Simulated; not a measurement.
# Sc6Sb2Fe, PBE: a self-consistent calculation at fixed positions

Program: an electronic-structure code (development build), plane waves with its own PAW datasets. The cell is disordered. It was generated, and needn't be a real material.

## Input

Lengths are in Å, energies in eV and positions fractional. Keys for the starting density, mixing and convergence are left out.

```yaml
crystal:
  lattice:
    - [5.422478, 0.11421, -0.310389]
    - [0.520055, 6.443869, -0.713061]
    - [0.175602, 0.806031, 6.053598]
  atoms:
    - { symbol: Sc, position: [0.441569, 0.885526, 0.630518] }
    - { symbol: Sc, position: [0.803914, 0.489172, 0.887819] }
    - { symbol: Sc, position: [0.628328, 0.102438, 0.053272] }
    - { symbol: Sb, position: [0.970113, 0.866318, 0.795846] }
    - { symbol: Sb, position: [0.809473, 0.623041, 0.424928] }
    - { symbol: Sc, position: [0.268341, 0.36589, 0.417258] }
    - { symbol: Sc, position: [0.362267, 0.743831, 0.162984] }
    - { symbol: Sc, position: [0.794568, 0.194059, 0.510569] }
    - { symbol: Fe, position: [0.310404, 0.429419, 0.866555] }
kpoints:
  mp_grid: { grid: [4, 3, 3], shift: [0.5, 0.0, 0.5] }
magnetization:
  spin_polarized: false
scf:
  occupations: { method: fermi_dirac }
  lower_state_search: "off"
hamiltonian:
  pseudopotentials: { kind: paw }
  xc: pbe
basis:
  ecutwfc: 420
```

## Result

- Free energy: -30263.1351 eV per cell, -3362.5706 eV per atom (its zero depends on the PAW datasets)
- Energy extrapolated to zero smearing: -30262.9221 eV per cell
- Valence electrons: 112
- k-points at the start of the run: 18
- Spin: not polarised

Electrons near each atom are the smooth valence density's integral over a sphere (radii in Å: Sc 1.40, Sb 1.40, Fe 1.40). The spheres may overlap, only waves up to 11 Å⁻¹ are summed, and the values aren't ionic charges.

| Atom | Electrons |
|---|---|
| Sc 1 | 9.58 |
| Sc 2 | 9.61 |
| Sc 3 | 9.57 |
| Sb 4 | 13.37 |
| Sb 5 | 13.29 |
| Sc 6 | 9.52 |
| Sc 7 | 9.54 |
| Sc 8 | 9.65 |
| Fe 9 | 15.38 |

Long-wave Fourier components of the smooth valence density, as its integral over the cell times exp(-iG·r), in electrons:

| h k l | d, Å | Re | Im |
|---|---|---|---|
| 0 1 0 | 6.464 | -12.2 | 5.93 |
| 0 0 1 | 6.105 | -1.01 | 15.3 |
| 1 0 0 | 5.399 | -4.60 | 5.15 |
| 0 1 1 | 4.500 | -2.21 | 2.16 |
| 1 1 0 | 4.382 | -3.23 | 13.2 |
| 0 1 -1 | 4.380 | -0.32 | -2.29 |
| 1 0 -1 | 4.102 | -7.39 | -15.7 |
| 1 0 1 | 3.990 | -4.47 | 0.14 |
| 1 -1 0 | 3.941 | -1.05 | 3.40 |
| 1 1 -1 | 3.567 | 18.3 | 9.54 |
| 1 1 1 | 3.553 | -0.01 | 16.2 |
| 1 -1 -1 | 3.368 | -4.97 | -7.88 |
| 1 -1 1 | 3.256 | 2.66 | 10.5 |
| 0 2 0 | 3.232 | 3.67 | 12.0 |

This state isn't known to be the ground state.
